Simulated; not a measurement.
# Li4ORe, a composed functional: a self-consistent calculation at fixed positions

Program: an electronic-structure code (development build), plane waves with its own PAW datasets. The system is an isolated atom, molecule or cluster in a periodic box.

## Input

Lengths are in Å, energies in eV and positions fractional. Keys for the starting density, mixing and convergence are left out.

```yaml
crystal:
  lattice:
    - [12.269267, 0.0, 0.0]
    - [0.0, 11.635522, 0.0]
    - [0.0, 0.0, 11.617384]
  atoms:
    - { symbol: Li, position: [0.355242811, 0.402128777, 0.511403245] }
    - { symbol: Li, position: [0.420083752, 0.625408384, 0.375176451] }
    - { symbol: Li, position: [0.644757189, 0.585298957, 0.445776791] }
    - { symbol: Li, position: [0.583491723, 0.374591616, 0.57441712] }
    - { symbol: O, position: [0.497552089, 0.505042291, 0.491597759] }
    - { symbol: Re, position: [0.472385701, 0.593963717, 0.624823549], spin: 2 }
kpoints:
  mp_grid: { grid: [1, 1, 1], shift: [0.0, 0.0, 0.0] }
magnetization:
  spin_polarized: true
scf:
  occupations: { method: fermi_dirac, width: 0.0292 }
hamiltonian:
  pseudopotentials: { kind: paw }
  xc: { exchange: r2scan, correlation: pbe }
basis:
  ecutwfc: 500
```

## Result

- Free energy: -12259.7739 eV per cell, -2043.2957 eV per atom (its zero depends on the PAW datasets)
- Energy extrapolated to zero smearing: -12259.7738 eV per cell
- Valence electrons: 33
- k-points at the start of the run: 1
- Spin: collinear
- Total spin moment of the cell: about 5.0 μB

Electrons near each atom are the smooth valence density's integral over a sphere (radii in Å: Li 1.40, O 0.95, Re 1.40). The spheres may overlap, only waves up to 11 Å⁻¹ are summed, and the values aren't ionic charges. The spin moments are the program's own, from other spheres that don't overlap.

| Atom | Electrons | Spin moment, μB |
|---|---|---|
| Li 1 | 2.41 | 0.03 |
| Li 2 | 2.37 | 0.03 |
| Li 3 | 2.44 | 0.03 |
| Li 4 | 2.45 | 0.02 |
| O 5 | 5.74 | 0.14 |
| Re 6 | 13.53 | 1.22 |

Long-wave Fourier components of the smooth valence density, as its integral over the cell times exp(-iG·r), in electrons:

| h k l | d, Å | Re | Im |
|---|---|---|---|
| 1 0 0 | 12.269 | -28.7 | -2.46 |
| 0 1 0 | 11.636 | -26.4 | 8.01 |
| 0 0 1 | 11.617 | -26.0 | 8.47 |
| 1 1 0 | 8.443 | 23.9 | -5.75 |
| 1 -1 0 | 8.443 | 22.5 | 9.53 |
| 1 0 1 | 8.436 | 23.8 | -6.59 |
| 1 0 -1 | 8.436 | 21.2 | 9.94 |
| 0 1 1 | 8.221 | 18.3 | -11.9 |
| 0 1 -1 | 8.221 | 23.7 | 1.71 |
| 1 1 1 | 6.830 | -16.9 | 11.2 |
| 1 1 -1 | 6.830 | -20.3 | -3.90 |
| 1 -1 1 | 6.830 | -22.3 | -0.55 |
| 1 -1 -1 | 6.830 | -14.2 | -11.9 |
| 2 0 0 | 6.135 | 19.5 | 4.37 |

This state isn't known to be the ground state.
